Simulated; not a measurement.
# Ta6Al2C4, r2SCAN with spin-orbit coupling: a self-consistent calculation at fixed positions

Program: an electronic-structure code (development build), plane waves with its own PAW datasets. The cell matches entry 4307745 of the Crystallography Open Database, at 1.002 times its volume per atom.

## Input

Lengths are in Å, energies in eV and positions fractional. Keys for the starting density, mixing and convergence are left out.

```yaml
crystal:
  lattice:
    - [3.102721, 0.0, 0.0]
    - [-1.551361, 2.68704, 0.0]
    - [0.0, 0.0, 19.214376]
  atoms:
    - { symbol: Ta, position: [0.6667, 0.3333, 0.63423] }
    - { symbol: Ta, position: [0.3334, 0.6667, 0.13423] }
    - { symbol: Ta, position: [0.6667, 0.3333, 0.86577] }
    - { symbol: Ta, position: [0.3333, 0.6666, 0.36577] }
    - { symbol: Ta, position: [0.0, 0.0, 0.5] }
    - { symbol: Ta, position: [0.0, 0.0, 0.0] }
    - { symbol: Al, position: [0.0, 0.0, 0.75] }
    - { symbol: Al, position: [0.0, 0.0, 0.25] }
    - { symbol: C, position: [0.3333, 0.6667, 0.5675] }
    - { symbol: C, position: [0.6666, 0.3333, 0.0675] }
    - { symbol: C, position: [0.3333, 0.6667, 0.9325] }
    - { symbol: C, position: [0.6667, 0.3334, 0.4325] }
kpoints:
  mp_grid: { grid: [7, 7, 1], shift: [0.0, 0.0, 0.5] }
magnetization:
  noncollinear: true
  spin_orbit: true
scf:
  occupations: { method: gaussian, width: 0.0849 }
hamiltonian:
  pseudopotentials: { kind: paw_fr }
  xc: r2scan
basis:
  ecutwfc: 500
```

## Result

- Free energy: -61617.4758 eV per cell, -5134.7896 eV per atom (its zero depends on the PAW datasets)
- Energy extrapolated to zero smearing: -61617.4727 eV per cell
- Valence electrons: 100
- k-points at the start of the run: 16
- Spin: spinor wavefunctions, with every site's spin moment under 0.01 μB

Electrons near each atom are the smooth valence density's integral over a sphere (radii in Å: Ta 1.40, Al 1.40, C 1.06). The spheres may overlap, only waves up to 11 Å⁻¹ are summed, and the values aren't ionic charges.

| Atom | Electrons |
|---|---|
| Ta 1 | 11.41 |
| Ta 2 | 11.41 |
| Ta 3 | 11.41 |
| Ta 4 | 11.41 |
| Ta 5 | 11.64 |
| Ta 6 | 11.64 |
| Al 7 | 2.19 |
| Al 8 | 2.19 |
| C 9 | 4.14 |
| C 10 | 4.14 |
| C 11 | 4.14 |
| C 12 | 4.14 |

Long-wave Fourier components of the smooth valence density, as its integral over the cell times exp(-iG·r), in electrons:

| h k l | d, Å | Re | Im |
|---|---|---|---|
| 0 0 2 | 9.607 | 23.3 | 0.00 |
| 0 0 4 | 4.804 | -16.9 | 0.00 |
| 0 0 6 | 3.202 | 14.0 | 0.00 |
| 0 1 0 | 2.687 | -3.63 | 0.00 |
| 1 0 0 | 2.687 | -3.63 | 0.00 |
| 1 -1 0 | 2.687 | -3.64 | 0.00 |
| 0 1 1 | 2.661 | 11.5 | 0.00 |
| 0 1 -1 | 2.661 | -11.5 | 0.00 |
| 1 0 1 | 2.661 | -11.5 | 0.00 |
| 1 0 -1 | 2.661 | 11.5 | 0.00 |
| 1 -1 1 | 2.661 | 11.5 | -0.01 |
| 1 -1 -1 | 2.661 | -11.5 | 0.01 |
| 0 1 2 | 2.588 | 8.94 | 0.00 |
| 0 1 -2 | 2.588 | 8.94 | 0.00 |

This state isn't known to be the ground state.
